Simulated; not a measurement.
# Cl12Hf2Mg2, r2SCAN: a self-consistent calculation at fixed positions

Program: an electronic-structure code (development build), plane waves with its own PAW datasets. The cell is a known structure type with other elements put in, at an estimated volume. It was generated, and needn't be a real material.

## Input

Lengths are in Å, energies in eV and positions fractional. Keys for the starting density, mixing and convergence are left out.

```yaml
crystal:
  lattice:
    - [3.151132, 5.457917, 0.0]
    - [-3.151132, 5.457917, 0.0]
    - [0.0, 0.0, 11.832063]
  atoms:
    - { symbol: Cl, position: [0.3358, 0.9756, 0.6303] }
    - { symbol: Cl, position: [0.6886, 0.3358, 0.6303] }
    - { symbol: Cl, position: [0.9756, 0.6886, 0.6303] }
    - { symbol: Cl, position: [0.6886, 0.9756, 0.8697] }
    - { symbol: Cl, position: [0.9756, 0.3358, 0.8697] }
    - { symbol: Cl, position: [0.3358, 0.6886, 0.8697] }
    - { symbol: Cl, position: [0.6642, 0.0244, 0.3697] }
    - { symbol: Cl, position: [0.3114, 0.6642, 0.3697] }
    - { symbol: Cl, position: [0.0244, 0.3114, 0.3697] }
    - { symbol: Cl, position: [0.3114, 0.0244, 0.1303] }
    - { symbol: Cl, position: [0.0244, 0.6642, 0.1303] }
    - { symbol: Cl, position: [0.6642, 0.3114, 0.1303] }
    - { symbol: Hf, position: [0.6667, 0.6666, 0.75] }
    - { symbol: Hf, position: [0.3333, 0.3334, 0.25] }
    - { symbol: Mg, position: [0.0, 0.0, 0.75] }
    - { symbol: Mg, position: [0.0, 0.0, 0.25] }
kpoints:
  mp_grid: { grid: [4, 4, 2], shift: [0.0, 0.0, 0.0] }
magnetization:
  spin_polarized: false
scf:
  occupations: { method: fermi_dirac, width: 0.0165 }
  lower_state_search: "off"
hamiltonian:
  pseudopotentials: { kind: paw }
  xc: r2scan
basis:
  ecutwfc: 500
```

## Result

- Free energy: -48355.4808 eV per cell, -3022.2176 eV per atom (its zero depends on the PAW datasets)
- Energy extrapolated to zero smearing: -48355.4808 eV per cell
- Valence electrons: 156
- k-points at the start of the run: 14
- Spin: not polarised

Electrons near each atom are the smooth valence density's integral over a sphere (radii in Å: Cl 1.28, Hf 1.40, Mg 1.40). The spheres may overlap, only waves up to 11 Å⁻¹ are summed, and the values aren't ionic charges.

| Atom | Electrons |
|---|---|
| Cl 1 | 6.28 |
| Cl 2 | 6.29 |
| Cl 3 | 6.28 |
| Cl 4 | 6.28 |
| Cl 5 | 6.29 |
| Cl 6 | 6.28 |
| Cl 7 | 6.28 |
| Cl 8 | 6.29 |
| Cl 9 | 6.28 |
| Cl 10 | 6.28 |
| Cl 11 | 6.29 |
| Cl 12 | 6.28 |
| Hf 13 | 23.88 |
| Hf 14 | 23.88 |
| Mg 15 | 9.04 |
| Mg 16 | 9.04 |

Long-wave Fourier components of the smooth valence density, as its integral over the cell times exp(-iG·r), in electrons:

| h k l | d, Å | Re | Im |
|---|---|---|---|
| 0 0 2 | 5.916 | -67.7 | 0.00 |
| 0 1 0 | 5.458 | -2.98 | 0.00 |
| 1 0 0 | 5.458 | -2.96 | 0.00 |
| 1 1 0 | 5.458 | -2.96 | 0.00 |
| 0 1 1 | 4.956 | -41.0 | 0.00 |
| 0 1 -1 | 4.956 | 41.0 | 0.00 |
| 1 0 1 | 4.956 | -41.0 | 0.00 |
| 1 0 -1 | 4.956 | 41.0 | 0.00 |
| 1 1 1 | 4.956 | 41.0 | 0.00 |
| 1 1 -1 | 4.956 | -41.0 | 0.00 |
| 0 1 2 | 4.011 | 4.28 | 0.00 |
| 0 1 -2 | 4.011 | 4.28 | 0.00 |
| 1 0 2 | 4.011 | 4.26 | 0.00 |
| 1 0 -2 | 4.011 | 4.26 | 0.00 |

This state isn't known to be the ground state.
